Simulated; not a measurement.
# TiCs2Cl6, r2SCAN with spin-orbit coupling: a self-consistent calculation at fixed positions

Program: an electronic-structure code (development build), plane waves with its own PAW datasets. The cell is strained, with displaced atoms. It was generated, and needn't be a real material.

## Input

Lengths are in Å, energies in eV and positions fractional. Keys for the starting density, mixing and convergence are left out.

```yaml
crystal:
  lattice:
    - [0.086809, 5.089012, 5.112713]
    - [5.068082, 0.022596, 5.176926]
    - [5.22535, 5.310493, -0.134672]
  atoms:
    - { symbol: Ti, position: [0.040486, 0.0311, 0.989498] }
    - { symbol: Cs, position: [0.273674, 0.217061, 0.264901] }
    - { symbol: Cs, position: [0.761941, 0.787444, 0.704021] }
    - { symbol: Cl, position: [0.749775, 0.265525, 0.249528] }
    - { symbol: Cl, position: [0.257768, 0.716121, 0.220225] }
    - { symbol: Cl, position: [0.213325, 0.788291, 0.765727] }
    - { symbol: Cl, position: [0.787548, 0.255814, 0.786968] }
    - { symbol: Cl, position: [0.24971, 0.291178, 0.753893] }
    - { symbol: Cl, position: [0.715135, 0.783379, 0.274557] }
kpoints:
  mp_grid: { grid: [3, 3, 3], shift: [0.5, 0.5, 0.0] }
magnetization:
  noncollinear: true
  spin_orbit: true
scf:
  occupations: { method: fermi_dirac, width: 0.0357 }
hamiltonian:
  pseudopotentials: { kind: paw_fr }
  xc: r2scan
basis:
  ecutwfc: 500
```

## Result

- Free energy: -20366.6054 eV per cell, -2262.9562 eV per atom (its zero depends on the PAW datasets)
- Energy extrapolated to zero smearing: -20366.6054 eV per cell
- Valence electrons: 72
- k-points at the start of the run: 14
- Spin: spinor wavefunctions, with every site's spin moment under 0.01 μB

Electrons near each atom are the smooth valence density's integral over a sphere (radii in Å: Ti 1.40, Cs 1.40, Cl 1.28). The spheres may overlap, only waves up to 11 Å⁻¹ are summed, and the values aren't ionic charges.

| Atom | Electrons |
|---|---|
| Ti 1 | 10.56 |
| Cs 2 | 6.69 |
| Cs 3 | 6.69 |
| Cl 4 | 6.17 |
| Cl 5 | 6.19 |
| Cl 6 | 6.20 |
| Cl 7 | 6.21 |
| Cl 8 | 6.18 |
| Cl 9 | 6.18 |

Long-wave Fourier components of the smooth valence density, as the integral over the cell of the density times exp(-iG·r), in electrons:

| h k l | d, Å | Re | Im |
|---|---|---|---|
| 0 0 1 | 6.164 | 9.91 | 0.25 |
| 1 1 1 | 5.957 | 13.6 | -3.79 |
| 0 1 0 | 5.917 | 11.8 | -2.08 |
| 1 0 0 | 5.822 | 10.3 | -2.38 |
| 1 1 0 | 5.209 | 7.97 | -2.54 |
| 1 0 1 | 5.181 | 9.74 | 1.15 |
| 0 1 1 | 5.099 | 7.97 | -2.68 |
| 0 1 -1 | 3.745 | 6.68 | -3.81 |
| 1 1 2 | 3.723 | 8.66 | -2.56 |
| 1 0 -1 | 3.666 | 7.18 | -8.54 |
| 1 2 1 | 3.622 | 5.81 | 1.46 |
| 2 1 1 | 3.606 | 7.23 | -3.30 |
| 1 -1 0 | 3.552 | 7.16 | 1.31 |
| 1 0 2 | 3.200 | 6.05 | 0.07 |

This state isn't known to be the ground state.
